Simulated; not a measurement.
# ErSe2Na, r2SCAN +U: a self-consistent calculation at fixed positions

Program: an electronic-structure code (development build), plane waves with its own PAW datasets. The cell is a known structure type with other elements put in, then strained and with its atoms displaced. It was generated, and needn't be a real material.

## Input

Lengths are in Å, energies in eV and positions fractional. Keys for the starting density, mixing and convergence are left out.

```yaml
crystal:
  lattice:
    - [2.178217, 3.533659, -0.056704]
    - [-2.021442, 3.443145, -0.075762]
    - [-0.020391, -2.453483, 6.815634]
  atoms:
    - { symbol: Er, position: [0.947327, 0.023236, 0.978763], spin: 3.0 }
    - { symbol: Se, position: [0.307106, 0.203, 0.77273] }
    - { symbol: Se, position: [0.800429, 0.668759, 0.217546] }
    - { symbol: Na, position: [0.441956, 0.475603, 0.477944] }
kpoints:
  mp_grid: { grid: [5, 5, 3], shift: [0.5, 0.0, 0.5] }
magnetization:
  spin_polarized: true
scf:
  occupations: { method: fermi_dirac }
hamiltonian:
  pseudopotentials: { kind: paw }
  xc: r2scan
  hubbard:
    projectors: all-electron-ortho-atomic
    sites:
      - { species: Er, l: f, u_eff: 5.5 }
      - { species: Se, l: p, u_eff: 0.0 }
    v: [{ species: [Er, Se], l: [f, p], v: 0.63, r_cut: 3.007 }]
basis:
  ecutwfc: 500
```

## Result

- Free energy: -24551.4504 eV per cell, -6137.8626 eV per atom (its zero depends on the PAW datasets)
- Energy extrapolated to zero smearing: -24551.4504 eV per cell
- Valence electrons: 63
- k-points at the start of the run: 38
- Spin: collinear
- Total spin moment of the cell: about 3.0 μB

Electrons near each atom are the smooth valence density's integral over a sphere (radii in Å: Er 1.40, Se 1.40, Na 1.40). The spheres may overlap, only waves up to 11 Å⁻¹ are summed, and the values aren't ionic charges. The spin moments are the program's own, from other spheres that don't overlap.

| Atom | Electrons | Spin moment, μB |
|---|---|---|
| Er 1 | 19.91 | 3.00 |
| Se 2 | 15.28 | -0.01 |
| Se 3 | 15.24 | -0.01 |
| Na 4 | 8.27 | 0.00 |

Long-wave Fourier components of the smooth valence density, as the integral over the cell of the density times exp(-iG·r), in electrons:

| h k l | d, Å | Re | Im |
|---|---|---|---|
| 0 0 1 | 6.768 | 16.5 | 1.61 |
| 1 0 0 | 3.602 | 7.93 | 2.81 |
| 1 0 -1 | 3.461 | 0.04 | 13.2 |
| 0 1 0 | 3.458 | 6.11 | -4.37 |
| 1 1 -1 | 3.456 | 7.98 | -1.83 |
| 0 0 2 | 3.384 | -0.59 | 4.63 |
| 0 1 -1 | 3.361 | -0.18 | -12.8 |
| 1 1 0 | 3.257 | -2.09 | 4.70 |
| 1 0 1 | 2.957 | 38.8 | 3.08 |
| 1 1 -2 | 2.925 | 41.5 | 0.49 |
| 0 1 1 | 2.859 | 38.6 | 10.3 |
| 1 0 -2 | 2.736 | 0.99 | 2.93 |
| 0 1 -2 | 2.700 | 1.36 | -6.25 |
| 1 1 1 | 2.596 | 1.46 | -0.33 |

This state isn't known to be the ground state. An open f shell has many self-consistent states, and a run often ends in a higher one.
